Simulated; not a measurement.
# TbGe2Rh2, a composed functional: a self-consistent calculation at fixed positions

Program: an electronic-structure code (development build), plane waves with its own PAW datasets. The cell is a known structure type with other elements put in, at an estimated volume. It was generated, and needn't be a real material.

## Input

Lengths are in Å, energies in eV and positions fractional. Keys for the starting density, mixing and convergence are left out.

```yaml
crystal:
  lattice:
    - [0.0, 4.176025, 0.0]
    - [4.176025, 0.0, 0.0]
    - [2.088012, 2.088012, -5.194331]
  atoms:
    - { symbol: Tb, position: [0.0, 0.0, 0.0] }
    - { symbol: Ge, position: [0.378, 0.378, 0.244] }
    - { symbol: Ge, position: [0.622, 0.622, 0.756] }
    - { symbol: Rh, position: [0.75, 0.25, 0.5] }
    - { symbol: Rh, position: [0.25, 0.75, 0.5] }
kpoints:
  mp_grid: { grid: [5, 5, 4], shift: [0.0, 0.0, 0.5] }
magnetization:
  spin_polarized: false
scf:
  occupations: { method: fermi_dirac, width: 0.0334 }
  lower_state_search: "off"
hamiltonian:
  pseudopotentials: { kind: paw }
  xc: { exchange: { b88: 0.78, slater: 0.22 }, correlation: vwn5 }
basis:
  ecutwfc: 420
```

## Result

- Free energy: -31463.6061 eV per cell, -6292.7212 eV per atom (its zero depends on the PAW datasets)
- Energy extrapolated to zero smearing: -31463.5575 eV per cell
- Valence electrons: 81
- k-points at the start of the run: 30
- Spin: not polarised

Electrons near each atom are the smooth valence density's integral over a sphere (radii in Å: Tb 1.40, Ge 1.40, Rh 1.40). The spheres may overlap, only waves up to 11 Å⁻¹ are summed, and the values aren't ionic charges.

| Atom | Electrons |
|---|---|
| Tb 1 | 16.88 |
| Ge 2 | 13.41 |
| Ge 3 | 13.41 |
| Rh 4 | 16.47 |
| Rh 5 | 16.47 |

Long-wave Fourier components of the smooth valence density, as its integral over the cell times exp(-iG·r), in electrons:

| h k l | d, Å | Re | Im |
|---|---|---|---|
| 0 0 1 | 5.194 | -12.4 | 0.00 |
| 0 1 0 | 3.875 | -2.08 | 0.00 |
| 0 1 1 | 3.875 | -2.08 | 0.00 |
| 1 0 0 | 3.875 | -2.08 | 0.00 |
| 1 0 1 | 3.875 | -2.08 | 0.00 |
| 1 1 1 | 2.953 | 9.50 | 0.00 |
| 1 -1 0 | 2.953 | 9.50 | 0.00 |
| 0 1 2 | 2.666 | 22.6 | 0.00 |
| 0 1 -1 | 2.666 | 22.6 | 0.00 |
| 1 0 -1 | 2.666 | 22.6 | 0.00 |
| 1 0 2 | 2.666 | 22.6 | 0.00 |
| 0 0 2 | 2.597 | 11.2 | 0.00 |
| 1 1 0 | 2.567 | 29.4 | 0.00 |
| 1 1 2 | 2.567 | 29.4 | 0.00 |

A later search on this cell and these settings reached a state 22 meV per atom lower, so the state above isn't the ground state.
